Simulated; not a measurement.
# TmB2Ru3, PBE: a self-consistent calculation at fixed positions

Program: an electronic-structure code (development build), plane waves with its own PAW datasets. The cell is a slab in vacuum. It was generated, and needn't be a real material.

## Input

Lengths are in Å, energies in eV and positions fractional. Keys for the starting density, mixing and convergence are left out.

```yaml
crystal:
  lattice:
    - [5.420649, 0.0, 0.0]
    - [2.571625, 4.727526, 0.0]
    - [0.0, 0.0, 18.62691333]
  atoms:
    - { symbol: Tm, position: [0.998111, 0.022439, 0.45910417] }
    - { symbol: B, position: [0.340244, 0.330263, 0.46156715] }
    - { symbol: B, position: [0.670803, 0.665694, 0.45632896] }
    - { symbol: Ru, position: [0.469245, 0.522197, 0.54367104] }
    - { symbol: Ru, position: [0.485562, 0.013636, 0.54365161] }
    - { symbol: Ru, position: [0.983868, 0.506765, 0.54250119] }
kpoints:
  mp_grid: { grid: [4, 4, 1], shift: [0.0, 0.5, 0.0] }
magnetization:
  spin_polarized: false
scf:
  occupations: { method: fermi_dirac }
  lower_state_search: "off"
hamiltonian:
  pseudopotentials: { kind: paw }
  xc: pbe
efield:
  axis: 3
  dipole_correction: true
basis:
  ecutwfc: 420
```

## Result

- Free energy: -30852.5935 eV per cell, -5142.0989 eV per atom (its zero depends on the PAW datasets)
- Energy extrapolated to zero smearing: -30852.2369 eV per cell
- Valence electrons: 77
- k-points at the start of the run: 8
- Spin: not polarised

Electrons near each atom are the smooth valence density's integral over a sphere (radii in Å: Tm 1.40, B 1.15, Ru 1.40). The spheres may overlap, only waves up to 11 Å⁻¹ are summed, and the values aren't ionic charges.

| Atom | Electrons |
|---|---|
| Tm 1 | 20.77 |
| B 2 | 2.61 |
| B 3 | 2.46 |
| Ru 4 | 15.11 |
| Ru 5 | 15.10 |
| Ru 6 | 15.08 |

Long-wave Fourier components of the smooth valence density, as its integral over the cell times exp(-iG·r), in electrons:

| h k l | d, Å | Re | Im |
|---|---|---|---|
| 0 0 1 | 18.627 | -73.2 | 5.49 |
| 0 0 2 | 9.313 | 62.6 | -10.0 |
| 0 0 3 | 6.209 | -47.4 | 12.9 |
| 1 0 0 | 4.762 | 4.24 | -2.02 |
| 0 1 0 | 4.728 | 3.98 | -1.49 |
| 0 0 4 | 4.657 | 30.2 | -13.8 |
| 1 1 0 | 4.643 | 3.90 | -2.55 |
| 1 0 1 | 4.613 | -3.47 | -5.64 |
| 1 0 -1 | 4.613 | -5.02 | 9.52 |
| 0 1 1 | 4.582 | -4.86 | -5.92 |
| 0 1 -1 | 4.582 | -3.02 | 8.83 |
| 1 1 1 | 4.505 | -4.51 | -4.93 |
| 1 1 -1 | 4.505 | -3.23 | 9.78 |
| 1 0 2 | 4.240 | 2.78 | 12.5 |

This state isn't known to be the ground state.
